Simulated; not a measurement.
# Cu2, PBE: a self-consistent calculation at fixed positions

Program: an electronic-structure code (development build), plane waves with its own PAW datasets. The system is an isolated atom, molecule or cluster in a periodic box.

## Input

Lengths are in Å, energies in eV and positions fractional. Keys for the starting density, mixing and convergence are left out.

```yaml
crystal:
  lattice:
    - [11.942327, 0.0, 0.0]
    - [0.0, 10.643234, 0.0]
    - [0.0, 0.0, 9.907636]
  atoms:
    - { symbol: Cu, position: [0.085246, 0.731022, 0.455209] }
    - { symbol: Cu, position: [0.858974, 0.504212, 0.476327] }
kpoints:
  mp_grid: { grid: [1, 1, 1], shift: [0.0, 0.0, 0.0] }
magnetization:
  spin_polarized: false
scf:
  occupations: { method: fermi_dirac }
  lower_state_search: "off"
hamiltonian:
  pseudopotentials: { kind: paw }
  xc: pbe
basis:
  ecutwfc: 420
```

## Result

- Free energy: -13243.8680 eV per cell, -6621.9340 eV per atom (its zero depends on the PAW datasets)
- Energy extrapolated to zero smearing: -13243.8387 eV per cell
- Valence electrons: 38
- k-points at the start of the run: 1
- Spin: not polarised

Electrons near each atom are the smooth valence density's integral over a sphere (radii in Å: Cu 1.40). The spheres may overlap, only waves up to 11 Å⁻¹ are summed, and the values aren't ionic charges.

| Atom | Electrons |
|---|---|
| Cu 1 | 17.88 |
| Cu 2 | 17.88 |

Long-wave Fourier components of the smooth valence density, as its integral over the cell times exp(-iG·r), in electrons:

| h k l | d, Å | Re | Im |
|---|---|---|---|
| 1 0 0 | 11.942 | 27.8 | 4.93 |
| 0 1 0 | 10.643 | -20.7 | 18.9 |
| 0 0 1 | 9.908 | -35.9 | -7.85 |
| 1 1 0 | 7.946 | -4.68 | 2.96 |
| 1 -1 0 | 7.946 | -22.1 | -28.7 |
| 1 0 1 | 7.625 | -26.8 | -11.0 |
| 1 0 -1 | 7.625 | -25.8 | 1.03 |
| 0 1 1 | 7.252 | 24.9 | -14.4 |
| 0 1 -1 | 7.252 | 14.8 | -20.9 |
| 1 1 1 | 6.199 | 7.18 | -2.61 |
| 1 1 -1 | 6.199 | 2.16 | -2.13 |
| 1 -1 1 | 6.199 | 15.0 | 31.8 |
| 1 -1 -1 | 6.199 | 27.0 | 22.7 |
| 2 0 0 | 5.971 | 5.05 | 1.85 |

This state isn't known to be the ground state.
